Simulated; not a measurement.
# InNHo3, PBE: a self-consistent calculation at fixed positions

Program: an electronic-structure code (development build), plane waves with its own PAW datasets. The cell is strained, with displaced atoms. It was generated, and needn't be a real material.

## Input

Lengths are in Å, energies in eV and positions fractional. Keys for the starting density, mixing and convergence are left out.

```yaml
crystal:
  lattice:
    - [4.6805, 0.006068, 0.004329]
    - [0.006068, 4.75145, -0.041247]
    - [0.004329, -0.041247, 4.697443]
  atoms:
    - { symbol: In, position: [0.997833, 0.99163, 0.953838] }
    - { symbol: "N", position: [0.495914, 0.523238, 0.526499] }
    - { symbol: Ho, position: [0.512582, 0.539533, 0.990748] }
    - { symbol: Ho, position: [0.983645, 0.454826, 0.500361] }
    - { symbol: Ho, position: [0.474467, 0.98942, 0.541948] }
kpoints:
  mp_grid: { grid: [4, 4, 4], shift: [0.0, 0.5, 0.0] }
magnetization:
  spin_polarized: true
scf:
  occupations: { method: fermi_dirac }
hamiltonian:
  pseudopotentials: { kind: paw }
  xc: pbe
basis:
  ecutwfc: 420
```

## Result

- Free energy: -39943.5130 eV per cell, -7988.7026 eV per atom (its zero depends on the PAW datasets)
- Energy extrapolated to zero smearing: -39943.3875 eV per cell
- Valence electrons: 81
- k-points at the start of the run: 32
- Spin: collinear
- Total spin moment of the cell: about 11.0 μB

Electrons near each atom are the smooth valence density's integral over a sphere (radii in Å: In 1.40, N 1.02, Ho 1.40). The spheres may overlap, only waves up to 11 Å⁻¹ are summed, and the values aren't ionic charges. The spin moments are the program's own, from other spheres that don't overlap.

| Atom | Electrons | Spin moment, μB |
|---|---|---|
| In 1 | 11.67 | 0.00 |
| N 2 | 4.95 | 0.01 |
| Ho 3 | 19.07 | 3.57 |
| Ho 4 | 19.02 | 3.58 |
| Ho 5 | 19.08 | 3.57 |

Long-wave Fourier components of the smooth valence density, as the integral over the cell of the density times exp(-iG·r), in electrons:

| h k l | d, Å | Re | Im |
|---|---|---|---|
| 0 1 0 | 4.751 | -9.96 | 1.76 |
| 0 0 1 | 4.697 | -10.9 | 9.19 |
| 1 0 0 | 4.681 | -11.0 | 0.41 |
| 0 1 -1 | 3.370 | -1.74 | 1.87 |
| 1 1 0 | 3.339 | -1.74 | -13.3 |
| 1 -1 0 | 3.330 | -2.34 | 4.00 |
| 1 0 1 | 3.318 | -2.79 | -0.71 |
| 1 0 -1 | 3.312 | -3.83 | 4.83 |
| 0 1 1 | 3.311 | -3.05 | 11.1 |
| 1 1 -1 | 2.735 | 37.9 | 4.30 |
| 1 -1 1 | 2.734 | 40.6 | 0.12 |
| 1 1 1 | 2.707 | 39.5 | 4.22 |
| 1 -1 -1 | 2.699 | 39.8 | 0.26 |
| 0 2 0 | 2.375 | 39.0 | 1.95 |

This state isn't known to be the ground state. An open f shell has many self-consistent states, and a run often ends in a higher one.
